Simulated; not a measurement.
# Re2GaSi3, PBE: a self-consistent calculation at fixed positions

Program: an electronic-structure code (development build), plane waves with its own PAW datasets. The cell is a crystal's, with a point defect. It was generated, and needn't be a real material.

## Input

Lengths are in Å, energies in eV and positions fractional. Keys for the starting density, mixing and convergence are left out.

```yaml
crystal:
  lattice:
    - [3.221903, -0.07352, -0.014529]
    - [-0.07352, 3.123524, 0.055417]
    - [-0.036634, 0.13973, 7.65278]
  atoms:
    - { symbol: Re, position: [0.723958, 0.744572, 0.761234] }
    - { symbol: Re, position: [0.347427, 0.200803, 0.268731] }
    - { symbol: Ga, position: [0.256782, 0.258514, 0.946466] }
    - { symbol: Si, position: [0.759843, 0.73403, 0.092187] }
    - { symbol: Si, position: [0.692677, 0.765252, 0.425893] }
    - { symbol: Si, position: [0.3209, 0.229567, 0.576092] }
kpoints:
  mp_grid: { grid: [6, 6, 3], shift: [0.5, 0.5, 0.5] }
magnetization:
  spin_polarized: false
scf:
  occupations: { method: fermi_dirac }
  lower_state_search: "off"
hamiltonian:
  pseudopotentials: { kind: paw }
  xc: pbe
basis:
  ecutwfc: 420
```

## Result

- Free energy: -27425.3715 eV per cell, -4570.8952 eV per atom (its zero depends on the PAW datasets)
- Energy extrapolated to zero smearing: -27425.3415 eV per cell
- Valence electrons: 55
- k-points at the start of the run: 54
- Spin: not polarised

Electrons near each atom are the smooth valence density's integral over a sphere (radii in Å: Re 1.40, Ga 1.40, Si 1.40). The spheres may overlap, only waves up to 11 Å⁻¹ are summed, and the values aren't ionic charges.

| Atom | Electrons |
|---|---|
| Re 1 | 13.95 |
| Re 2 | 14.41 |
| Ga 3 | 12.87 |
| Si 4 | 4.08 |
| Si 5 | 4.61 |
| Si 6 | 4.19 |

Long-wave Fourier components of the smooth valence density, as its integral over the cell times exp(-iG·r), in electrons:

| h k l | d, Å | Re | Im |
|---|---|---|---|
| 0 0 1 | 7.649 | 7.70 | 2.32 |
| 0 0 2 | 3.825 | -9.21 | 8.52 |
| 1 0 0 | 3.219 | -8.16 | -6.57 |
| 0 1 0 | 3.119 | 2.05 | -7.71 |
| 1 0 -1 | 2.976 | 11.3 | -9.55 |
| 1 0 1 | 2.959 | -9.27 | -3.13 |
| 0 1 1 | 2.925 | -12.3 | -8.99 |
| 0 1 -1 | 2.853 | 9.91 | -3.37 |
| 0 0 3 | 2.550 | 5.09 | 6.12 |
| 1 0 -2 | 2.473 | -0.91 | -5.99 |
| 0 1 2 | 2.461 | 3.22 | -6.24 |
| 1 0 2 | 2.453 | 9.26 | -8.48 |
| 0 1 -2 | 2.376 | -7.05 | -6.52 |
| 1 -1 0 | 2.294 | 17.7 | -3.87 |

This state isn't known to be the ground state.
